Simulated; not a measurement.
# Ag2Cd2, PBE: a self-consistent calculation at fixed positions

Program: an electronic-structure code (development build), plane waves with its own PAW datasets. The cell is strained, with displaced atoms. It was generated, and needn't be a real material.

## Input

Lengths are in Å, energies in eV and positions fractional. Keys for the starting density, mixing and convergence are left out.

```yaml
crystal:
  lattice:
    - [3.310445, -0.011679, -3.320271]
    - [0.019219, 3.362085, 0.030898]
    - [3.293135, 0.050117, 3.302961]
  atoms:
    - { symbol: Ag, position: [0.948358, 0.96501, 0.046398] }
    - { symbol: Ag, position: [0.500526, 0.885769, 0.510023] }
    - { symbol: Cd, position: [0.013971, 0.453798, 0.493132] }
    - { symbol: Cd, position: [0.466865, 0.447503, 0.994405] }
kpoints:
  mp_grid: { grid: [4, 5, 4], shift: [0.5, 0.5, 0.0] }
magnetization:
  spin_polarized: false
scf:
  occupations: { method: fermi_dirac }
  lower_state_search: "off"
hamiltonian:
  pseudopotentials: { kind: paw }
  xc: pbe
basis:
  ecutwfc: 420
```

## Result

- Free energy: -31689.9013 eV per cell, -7922.4753 eV per atom (its zero depends on the PAW datasets)
- Energy extrapolated to zero smearing: -31689.8836 eV per cell
- Valence electrons: 78
- k-points at the start of the run: 40
- Spin: not polarised

Electrons near each atom are the smooth valence density's integral over a sphere (radii in Å: Ag 1.40, Cd 1.40). The spheres may overlap, only waves up to 11 Å⁻¹ are summed, and the values aren't ionic charges.

| Atom | Electrons |
|---|---|
| Ag 1 | 18.13 |
| Ag 2 | 18.14 |
| Cd 3 | 18.85 |
| Cd 4 | 18.82 |

Long-wave Fourier components of the smooth valence density, as its integral over the cell times exp(-iG·r), in electrons:

| h k l | d, Å | Re | Im |
|---|---|---|---|
| 1 0 0 | 4.689 | -0.54 | 0.20 |
| 0 0 1 | 4.663 | -0.64 | -3.69 |
| 0 1 0 | 3.361 | -3.94 | 3.14 |
| 1 0 -1 | 3.311 | -3.81 | 8.03 |
| 1 0 1 | 3.302 | -1.23 | -3.27 |
| 0 1 1 | 2.755 | 2.55 | -8.43 |
| 1 -1 0 | 2.738 | 3.66 | 12.1 |
| 1 1 0 | 2.726 | -0.33 | 2.28 |
| 0 1 -1 | 2.700 | 2.05 | -3.07 |
| 1 -1 -1 | 2.381 | 38.8 | -8.61 |
| 1 1 1 | 2.369 | 38.1 | 17.5 |
| 2 0 0 | 2.344 | 39.0 | 8.56 |
| 1 -1 1 | 2.342 | 38.3 | -13.6 |
| 1 1 -1 | 2.337 | 34.3 | 21.5 |

This state isn't known to be the ground state.
